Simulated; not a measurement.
# In2O6B2, PBE: a self-consistent calculation at fixed positions

Program: an electronic-structure code (development build), plane waves with its own PAW datasets. The cell matches entry 2010257 of the Crystallography Open Database, at 1.026 times its volume per atom.

## Input

Lengths are in Å, energies in eV and positions fractional. Keys for the starting density, mixing and convergence are left out.

```yaml
crystal:
  lattice:
    - [2.431167, 4.2109, 0.0]
    - [-2.431167, 4.2109, 0.0]
    - [-2.431167, 1.40363, 5.189368]
  atoms:
    - { symbol: In, position: [0.0, 0.0, 0.0] }
    - { symbol: In, position: [0.5, 0.0, 0.5] }
    - { symbol: O, position: [0.9638, 0.7862, 0.75] }
    - { symbol: O, position: [0.25, 0.2138, 0.75] }
    - { symbol: O, position: [0.5362, 0.5, 0.75] }
    - { symbol: O, position: [0.0362, 0.2138, 0.25] }
    - { symbol: O, position: [0.75, 0.7862, 0.25] }
    - { symbol: O, position: [0.4638, 0.5, 0.25] }
    - { symbol: B, position: [0.25, 0.5, 0.75] }
    - { symbol: B, position: [0.75, 0.5, 0.25] }
kpoints:
  mp_grid: { grid: [5, 5, 4], shift: [0.0, 0.5, 0.5] }
magnetization:
  spin_polarized: false
scf:
  occupations: { method: fermi_dirac }
  lower_state_search: "off"
hamiltonian:
  pseudopotentials: { kind: paw }
  xc: pbe
basis:
  ecutwfc: 420
```

## Result

- Free energy: -14917.5381 eV per cell, -1491.7538 eV per atom (its zero depends on the PAW datasets)
- Energy extrapolated to zero smearing: -14917.5381 eV per cell
- Valence electrons: 68
- k-points at the start of the run: 30
- Spin: not polarised

Electrons near each atom are the smooth valence density's integral over a sphere (radii in Å: In 1.40, O 0.95, B 1.15). The spheres may overlap, only waves up to 11 Å⁻¹ are summed, and the values aren't ionic charges.

| Atom | Electrons |
|---|---|
| In 1 | 11.55 |
| In 2 | 11.55 |
| O 3 | 5.87 |
| O 4 | 5.87 |
| O 5 | 5.87 |
| O 6 | 5.87 |
| O 7 | 5.87 |
| O 8 | 5.87 |
| B 9 | 5.14 |
| B 10 | 5.14 |

Long-wave Fourier components of the smooth valence density, as its integral over the cell times exp(-iG·r), in electrons:

| h k l | d, Å | Re | Im |
|---|---|---|---|
| 1 0 -1 | 3.704 | 8.84 | 0.00 |
| 1 1 1 | 3.704 | 8.84 | 0.00 |
| 0 1 0 | 3.704 | 8.84 | 0.00 |
| 0 1 2 | 2.858 | 21.3 | 0.00 |
| 1 0 1 | 2.858 | 21.3 | 0.00 |
| 1 1 -1 | 2.858 | 21.3 | 0.00 |
| 0 0 2 | 2.595 | -13.1 | 0.00 |
| 2 1 0 | 2.431 | 3.51 | 0.00 |
| 1 -1 -1 | 2.431 | 3.51 | 0.00 |
| 1 2 1 | 2.431 | 3.51 | 0.00 |
| 2 1 1 | 2.201 | -16.5 | 0.00 |
| 2 1 -1 | 2.201 | 16.5 | 0.00 |
| 1 2 0 | 2.201 | -16.5 | 0.00 |
| 1 2 2 | 2.201 | 16.5 | 0.00 |

This state isn't known to be the ground state.
